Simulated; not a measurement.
# Tb3Ge4Cu4, PBE: a self-consistent calculation at fixed positions

Program: an electronic-structure code (development build), plane waves with its own PAW datasets. The cell is a slab in vacuum. It was generated, and needn't be a real material.

## Input

Lengths are in Å, energies in eV and positions fractional. Keys for the starting density, mixing and convergence are left out.

```yaml
crystal:
  lattice:
    - [6.555131, 0.0, 0.0]
    - [3.288169, -7.109633, 0.0]
    - [0.0, 0.0, 13.883715]
  atoms:
    - { symbol: Tb, position: [0.10436, 0.817221, 0.15835] }
    - { symbol: Tb, position: [0.833014, 0.301093, 0.089262] }
    - { symbol: Tb, position: [0.46173, 0.072065, 0.113954] }
    - { symbol: Ge, position: [0.670623, 0.677842, 0.178817] }
    - { symbol: Ge, position: [0.258935, 0.464383, 0.057825] }
    - { symbol: Cu, position: [0.068527, 0.461469, 0.212213] }
    - { symbol: Cu, position: [0.840341, 0.677489, 0.028042] }
    - { symbol: Cu, position: [0.467783, 0.460642, 0.207208] }
    - { symbol: Cu, position: [0.483656, 0.669012, 0.027402] }
    - { symbol: Ge, position: [0.724701, 0.157053, 0.262083] }
    - { symbol: Ge, position: [0.122966, 0.147003, 0.252031] }
kpoints:
  mp_grid: { grid: [3, 3, 1], shift: [0.0, 0.5, 0.0] }
magnetization:
  spin_polarized: false
scf:
  occupations: { method: fermi_dirac }
  lower_state_search: "off"
hamiltonian:
  pseudopotentials: { kind: paw }
  xc: pbe
basis:
  ecutwfc: 420
```

## Result

- Free energy: -73494.4062 eV per cell, -6681.3097 eV per atom (its zero depends on the PAW datasets)
- Energy extrapolated to zero smearing: -73493.1569 eV per cell
- Valence electrons: 189
- k-points at the start of the run: 5
- Spin: not polarised

Electrons near each atom are the smooth valence density's integral over a sphere (radii in Å: Tb 1.40, Ge 1.40, Cu 1.40). The spheres may overlap, only waves up to 11 Å⁻¹ are summed, and the values aren't ionic charges.

| Atom | Electrons |
|---|---|
| Tb 1 | 16.89 |
| Tb 2 | 16.95 |
| Tb 3 | 16.91 |
| Ge 4 | 13.01 |
| Ge 5 | 13.02 |
| Cu 6 | 18.60 |
| Cu 7 | 18.50 |
| Cu 8 | 18.65 |
| Cu 9 | 18.48 |
| Ge 10 | 12.88 |
| Ge 11 | 12.95 |

Long-wave Fourier components of the smooth valence density, as its integral over the cell times exp(-iG·r), in electrons:

| h k l | d, Å | Re | Im |
|---|---|---|---|
| 0 0 1 | 13.884 | 103 | -125 |
| 0 1 0 | 7.110 | -38.1 | 2.77 |
| 0 0 2 | 6.942 | -19.0 | -93.6 |
| 0 1 1 | 6.328 | -43.9 | 39.8 |
| 0 1 -1 | 6.328 | -14.2 | 3.39 |
| 1 1 0 | 5.956 | -1.37 | -4.28 |
| 1 0 0 | 5.950 | -3.91 | 4.51 |
| 1 1 1 | 5.474 | -6.04 | -10.7 |
| 1 1 -1 | 5.474 | -9.66 | -1.48 |
| 1 0 1 | 5.469 | -12.3 | 2.29 |
| 1 0 -1 | 5.469 | -7.45 | 9.32 |
| 0 1 2 | 4.967 | -0.49 | 53.1 |
| 0 1 -2 | 4.967 | -15.7 | 14.1 |
| 0 0 3 | 4.628 | -22.0 | -7.00 |

This state isn't known to be the ground state.
